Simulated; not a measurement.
# SmCu, PBE +U: a self-consistent calculation at fixed positions

Program: an electronic-structure code (development build), plane waves with its own PAW datasets. The cell is a known structure type with other elements put in, at an estimated volume. It was generated, and needn't be a real material.

## Input

Lengths are in Å, energies in eV and positions fractional. Keys for the starting density, mixing and convergence are left out.

```yaml
crystal:
  lattice:
    - [3.49238929, 0.0, 0.0]
    - [0.0, 3.49238929, 0.0]
    - [0.0, 0.0, 3.49238929]
  atoms:
    - { symbol: Sm, position: [0.5, 0.5, 0.5] }
    - { symbol: Cu, position: [0.0, 0.0, 0.0] }
kpoints:
  mp_grid: { grid: [5, 5, 5], shift: [0.0, 0.0, 0.0] }
magnetization:
  spin_polarized: true
scf:
  occupations: { method: cold, width: 0.2312 }
hamiltonian:
  pseudopotentials: { kind: paw }
  xc: pbe
  hubbard:
    projectors: all-electron-ortho-atomic
    sites:
      - { species: Cu, l: d, u_eff: 6.68 }
      - { species: Sm, l: f, u_eff: 4.49 }
basis:
  ecutwfc: 420
```

## Result

- Free energy: -14868.4612 eV per cell, -7434.2306 eV per atom (its zero depends on the PAW datasets)
- Energy extrapolated to zero smearing: -14868.4630 eV per cell
- Valence electrons: 35
- k-points at the start of the run: 63 (the crystal's symmetry wasn't imposed)
- Spin: collinear
- Total spin moment of the cell: about 6.2 μB

Electrons near each atom are the smooth valence density's integral over a sphere (radii in Å: Sm 1.40, Cu 1.40). The spheres may overlap, only waves up to 11 Å⁻¹ are summed, and the values aren't ionic charges. The spin moments are the program's own, from other spheres that don't overlap.

| Atom | Electrons | Spin moment, μB |
|---|---|---|
| Sm 1 | 13.83 | 5.85 |
| Cu 2 | 18.51 | 0.06 |

Long-wave Fourier components of the smooth valence density, as its integral over the cell times exp(-iG·r), in electrons:

| h k l | d, Å | Re | Im |
|---|---|---|---|
| 0 0 1 | 3.492 | 5.57 | 0.00 |
| 0 1 0 | 3.492 | 5.57 | 0.00 |
| 1 0 0 | 3.492 | 5.57 | 0.00 |
| 0 1 1 | 2.470 | 20.4 | 0.00 |
| 0 1 -1 | 2.470 | 20.4 | 0.00 |
| 1 0 1 | 2.470 | 20.3 | 0.00 |
| 1 0 -1 | 2.470 | 20.3 | 0.00 |
| 1 1 0 | 2.470 | 20.3 | 0.00 |
| 1 -1 0 | 2.470 | 20.3 | 0.00 |
| 1 1 1 | 2.016 | 6.06 | 0.00 |
| 1 1 -1 | 2.016 | 6.06 | 0.00 |
| 1 -1 1 | 2.016 | 6.06 | 0.00 |
| 1 -1 -1 | 2.016 | 6.06 | 0.00 |
| 0 0 2 | 1.746 | 14.1 | 0.00 |

This state isn't known to be the ground state. An open f shell has many self-consistent states, and a run often ends in a higher one.
